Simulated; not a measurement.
# P2Ir2Ba, r2SCAN +U: a self-consistent calculation at fixed positions

Program: an electronic-structure code (development build), plane waves with its own PAW datasets. The cell is strained, with displaced atoms. It was generated, and needn't be a real material.

## Input

Lengths are in Å, energies in eV and positions fractional. Keys for the starting density, mixing and convergence are left out.

```yaml
crystal:
  lattice:
    - [-0.01767, 3.824232, -0.036761]
    - [3.982764, -0.01767, 0.020945]
    - [1.949182, 1.961841, -6.419165]
  atoms:
    - { symbol: P, position: [0.305411, 0.325647, 0.311069] }
    - { symbol: P, position: [0.582703, 0.691071, 0.699584] }
    - { symbol: Ir, position: [0.761267, 0.241592, 0.44954] }
    - { symbol: Ir, position: [0.272676, 0.780416, 0.496735] }
    - { symbol: Ba, position: [0.040796, 0.925211, 0.059954] }
kpoints:
  mp_grid: { grid: [5, 5, 3], shift: [0.5, 0.5, 0.0] }
magnetization:
  spin_polarized: true
scf:
  occupations: { method: fermi_dirac }
hamiltonian:
  pseudopotentials: { kind: paw }
  xc: r2scan
  hubbard:
    projectors: all-electron-ortho-atomic
    sites: [{ species: Ir, l: d, u_eff: 2.27 }]
basis:
  ecutwfc: 500
```

## Result

- Free energy: -31378.5318 eV per cell, -6275.7064 eV per atom (its zero depends on the PAW datasets)
- Energy extrapolated to zero smearing: -31378.4894 eV per cell
- Valence electrons: 54
- k-points at the start of the run: 38
- Spin: collinear, with every site's spin moment under 0.01 μB

Electrons near each atom are the smooth valence density's integral over a sphere (radii in Å: P 1.39, Ir 1.40, Ba 1.40). The spheres may overlap, only waves up to 11 Å⁻¹ are summed, and the values aren't ionic charges.

| Atom | Electrons |
|---|---|
| P 1 | 6.25 |
| P 2 | 5.25 |
| Ir 3 | 16.85 |
| Ir 4 | 16.73 |
| Ba 5 | 7.47 |

Long-wave Fourier components of the smooth valence density, as the integral over the cell of the density times exp(-iG·r), in electrons:

| h k l | d, Å | Re | Im |
|---|---|---|---|
| 0 0 1 | 6.410 | -25.0 | -7.73 |
| 0 1 0 | 3.814 | 5.10 | 2.12 |
| 0 1 1 | 3.792 | -5.45 | 0.18 |
| 1 0 1 | 3.683 | 5.71 | -3.34 |
| 1 0 0 | 3.646 | 0.62 | -2.23 |
| 0 0 2 | 3.205 | 18.6 | 4.36 |
| 0 1 -1 | 2.929 | 5.94 | 2.25 |
| 0 1 2 | 2.899 | 13.5 | 0.91 |
| 1 0 2 | 2.876 | -1.57 | -3.21 |
| 1 0 -1 | 2.823 | 3.51 | 1.98 |
| 1 -1 0 | 2.771 | -13.6 | -0.04 |
| 1 1 1 | 2.746 | -11.8 | 0.50 |
| 1 -1 1 | 2.563 | 16.6 | -0.54 |
| 1 1 2 | 2.530 | 16.3 | 0.98 |

This state isn't known to be the ground state.
